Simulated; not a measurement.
# Ba2Ag2Tl2, a composed functional: a self-consistent calculation at fixed positions

Program: an electronic-structure code (development build), plane waves with its own PAW datasets. The cell is a known structure type with other elements put in, then strained and with its atoms displaced. It was generated, and needn't be a real material.

## Input

Lengths are in Å, energies in eV and positions fractional. Keys for the starting density, mixing and convergence are left out.

```yaml
crystal:
  lattice:
    - [4.778747, 0.009954, 0.00461]
    - [-2.380753, 4.158751, 0.003937]
    - [0.008512, 0.013309, 8.835677]
  atoms:
    - { symbol: Ba, position: [0.002685, 0.986879, 0.99664] }
    - { symbol: Ba, position: [0.984461, 0.981409, 0.484674] }
    - { symbol: Ag, position: [0.319925, 0.641418, 0.25779] }
    - { symbol: Ag, position: [0.672368, 0.317634, 0.759529] }
    - { symbol: Tl, position: [0.376676, 0.731913, 0.753394] }
    - { symbol: Tl, position: [0.669909, 0.329315, 0.235848] }
kpoints:
  mp_grid: { grid: [4, 4, 2], shift: [0.0, 0.5, 0.5] }
magnetization:
  spin_polarized: false
scf:
  occupations: { method: fermi_dirac, width: 0.0184 }
  lower_state_search: "off"
hamiltonian:
  pseudopotentials: { kind: paw }
  xc:
    exchange: { pbe: { weight: 1.0, kappa: 0.804, mu: 0.1519 } }
    correlation: lda
basis:
  ecutwfc: 420
```

## Result

- Free energy: -49922.2053 eV per cell, -8320.3675 eV per atom (its zero depends on the PAW datasets)
- Energy extrapolated to zero smearing: -49922.2014 eV per cell
- Valence electrons: 84
- k-points at the start of the run: 16
- Spin: not polarised

Electrons near each atom are the smooth valence density's integral over a sphere (radii in Å: Ba 1.40, Ag 1.40, Tl 1.40). The spheres may overlap, only waves up to 11 Å⁻¹ are summed, and the values aren't ionic charges.

| Atom | Electrons |
|---|---|
| Ba 1 | 7.42 |
| Ba 2 | 7.40 |
| Ag 3 | 18.18 |
| Ag 4 | 18.24 |
| Tl 5 | 11.52 |
| Tl 6 | 11.49 |

Long-wave Fourier components of the smooth valence density, as its integral over the cell times exp(-iG·r), in electrons:

| h k l | d, Å | Re | Im |
|---|---|---|---|
| 0 0 1 | 8.836 | 1.57 | -0.62 |
| 0 0 2 | 4.418 | -38.5 | 3.47 |
| 0 1 0 | 4.164 | -10.5 | 0.07 |
| 1 0 0 | 4.152 | -13.7 | 1.74 |
| 1 -1 0 | 4.137 | -15.6 | 0.52 |
| 0 1 1 | 3.771 | 8.34 | 3.89 |
| 1 0 1 | 3.763 | -13.1 | -1.55 |
| 0 1 -1 | 3.762 | -8.83 | -7.90 |
| 1 0 -1 | 3.753 | 11.9 | 4.38 |
| 1 -1 1 | 3.747 | 9.92 | -5.78 |
| 1 -1 -1 | 3.747 | -11.4 | 1.36 |
| 0 1 2 | 3.035 | 23.2 | 1.42 |
| 1 0 2 | 3.030 | 27.5 | -0.61 |
| 0 1 -2 | 3.026 | 25.2 | 1.51 |

This state isn't known to be the ground state.
